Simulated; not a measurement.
# Nb2Ir2Pt2Si, PBE: a self-consistent calculation at fixed positions

Program: an electronic-structure code (development build), plane waves with its own PAW datasets. The cell is a stack of two films. It was generated, and needn't be a real material.

## Input

Lengths are in Å, energies in eV and positions fractional. Keys for the starting density, mixing and convergence are left out.

```yaml
crystal:
  lattice:
    - [4.002914, -0.105541, -0.002947]
    - [0.105541, -4.003601, 0.027285]
    - [-0.0055, -0.050924, 7.442102]
  atoms:
    - { symbol: Nb, position: [0.805473, 0.034288, 0.386784] }
    - { symbol: Nb, position: [0.305988, 0.50268, 0.410356] }
    - { symbol: Ir, position: [0.854115, 0.568014, 0.106784] }
    - { symbol: Ir, position: [0.269257, 0.986272, 0.12827] }
    - { symbol: Pt, position: [0.348601, 0.671141, 0.889937] }
    - { symbol: Pt, position: [0.864014, 0.191429, 0.888349] }
    - { symbol: Si, position: [0.756132, 0.717012, 0.689611] }
kpoints:
  mp_grid: { grid: [5, 5, 3], shift: [0.0, 0.0, 0.0] }
magnetization:
  spin_polarized: false
scf:
  occupations: { method: gaussian, width: 0.0501 }
  lower_state_search: "off"
hamiltonian:
  pseudopotentials: { kind: paw }
  xc: pbe
basis:
  ecutwfc: 420
```

## Result

- Free energy: -58653.0005 eV per cell, -8379.0001 eV per atom (its zero depends on the PAW datasets)
- Energy extrapolated to zero smearing: -58652.9972 eV per cell
- Valence electrons: 100
- k-points at the start of the run: 38
- Spin: not polarised

Electrons near each atom are the smooth valence density's integral over a sphere (radii in Å: Nb 1.40, Ir 1.40, Pt 1.40, Si 1.40). The spheres may overlap, only waves up to 11 Å⁻¹ are summed, and the values aren't ionic charges.

| Atom | Electrons |
|---|---|
| Nb 1 | 11.49 |
| Nb 2 | 11.34 |
| Ir 3 | 16.53 |
| Ir 4 | 16.57 |
| Pt 5 | 17.65 |
| Pt 6 | 17.49 |
| Si 7 | 3.79 |

Long-wave Fourier components of the smooth valence density, as its integral over the cell times exp(-iG·r), in electrons:

| h k l | d, Å | Re | Im |
|---|---|---|---|
| 0 0 1 | 7.442 | 28.3 | -10.3 |
| 0 1 0 | 3.999 | -0.98 | 5.68 |
| 1 0 0 | 3.999 | 7.08 | -1.31 |
| 0 0 2 | 3.721 | 10.1 | 16.5 |
| 0 1 1 | 3.543 | 1.22 | 0.80 |
| 1 0 -1 | 3.525 | 8.06 | 1.62 |
| 1 0 1 | 3.519 | 2.69 | -4.33 |
| 0 1 -1 | 3.503 | -2.23 | 8.11 |
| 1 1 0 | 2.905 | 16.3 | -7.68 |
| 1 -1 0 | 2.756 | -9.38 | 11.6 |
| 0 1 2 | 2.743 | 2.63 | -1.34 |
| 1 0 -2 | 2.727 | 2.04 | 3.09 |
| 1 0 2 | 2.721 | -0.62 | -3.72 |
| 1 1 1 | 2.714 | 4.57 | -8.17 |

This state isn't known to be the ground state.
